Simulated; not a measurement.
# Cl2B2Na2, r2SCAN: a self-consistent calculation at fixed positions

Program: an electronic-structure code (development build), plane waves with its own PAW datasets. The cell is a known structure type with other elements put in, at an estimated volume. It was generated, and needn't be a real material.

## Input

Lengths are in Å, energies in eV and positions fractional. Keys for the starting density, mixing and convergence are left out.

```yaml
crystal:
  lattice:
    - [3.803115, 0.0, 0.0]
    - [0.0, 3.803115, 0.0]
    - [0.0, 0.0, 6.44628]
  atoms:
    - { symbol: Cl, position: [0.0, 0.5, 0.635] }
    - { symbol: Cl, position: [0.5, 0.0, 0.365] }
    - { symbol: B, position: [0.0, 0.0, 0.0] }
    - { symbol: B, position: [0.5, 0.5, 0.0] }
    - { symbol: Na, position: [0.0, 0.5, 0.18] }
    - { symbol: Na, position: [0.5, 0.0, 0.82] }
kpoints:
  mp_grid: { grid: [5, 5, 3], shift: [0.5, 0.5, 0.0] }
magnetization:
  spin_polarized: false
scf:
  occupations: { method: fermi_dirac }
  lower_state_search: "off"
hamiltonian:
  pseudopotentials: { kind: paw }
  xc: r2scan
basis:
  ecutwfc: 500
```

## Result

- Free energy: -5452.0378 eV per cell, -908.6730 eV per atom (its zero depends on the PAW datasets)
- Energy extrapolated to zero smearing: -5452.0187 eV per cell
- Valence electrons: 38
- k-points at the start of the run: 12
- Spin: not polarised

Electrons near each atom are the smooth valence density's integral over a sphere (radii in Å: Cl 1.28, B 1.15, Na 1.40). The spheres may overlap, only waves up to 11 Å⁻¹ are summed, and the values aren't ionic charges.

| Atom | Electrons |
|---|---|
| Cl 1 | 6.16 |
| Cl 2 | 6.16 |
| B 3 | 2.19 |
| B 4 | 2.19 |
| Na 5 | 8.76 |
| Na 6 | 8.76 |

Long-wave Fourier components of the smooth valence density, as its integral over the cell times exp(-iG·r), in electrons:

| h k l | d, Å | Re | Im |
|---|---|---|---|
| 0 0 1 | 6.446 | 3.85 | 0.00 |
| 0 1 1 | 3.276 | 0.00 | 6.46 |
| 0 1 -1 | 3.276 | 0.00 | -6.46 |
| 1 0 1 | 3.276 | 0.00 | -6.46 |
| 1 0 -1 | 3.276 | 0.00 | 6.46 |
| 0 0 2 | 3.223 | -6.74 | 0.00 |
| 1 1 0 | 2.689 | -16.7 | 0.00 |
| 1 -1 0 | 2.689 | -16.7 | 0.00 |
| 1 1 1 | 2.482 | -0.38 | 0.00 |
| 1 1 -1 | 2.482 | -0.38 | 0.00 |
| 1 -1 1 | 2.482 | -0.38 | 0.00 |
| 1 -1 -1 | 2.482 | -0.38 | 0.00 |
| 0 1 2 | 2.459 | 0.00 | 14.2 |
| 0 1 -2 | 2.459 | 0.00 | -14.2 |

This state isn't known to be the ground state.
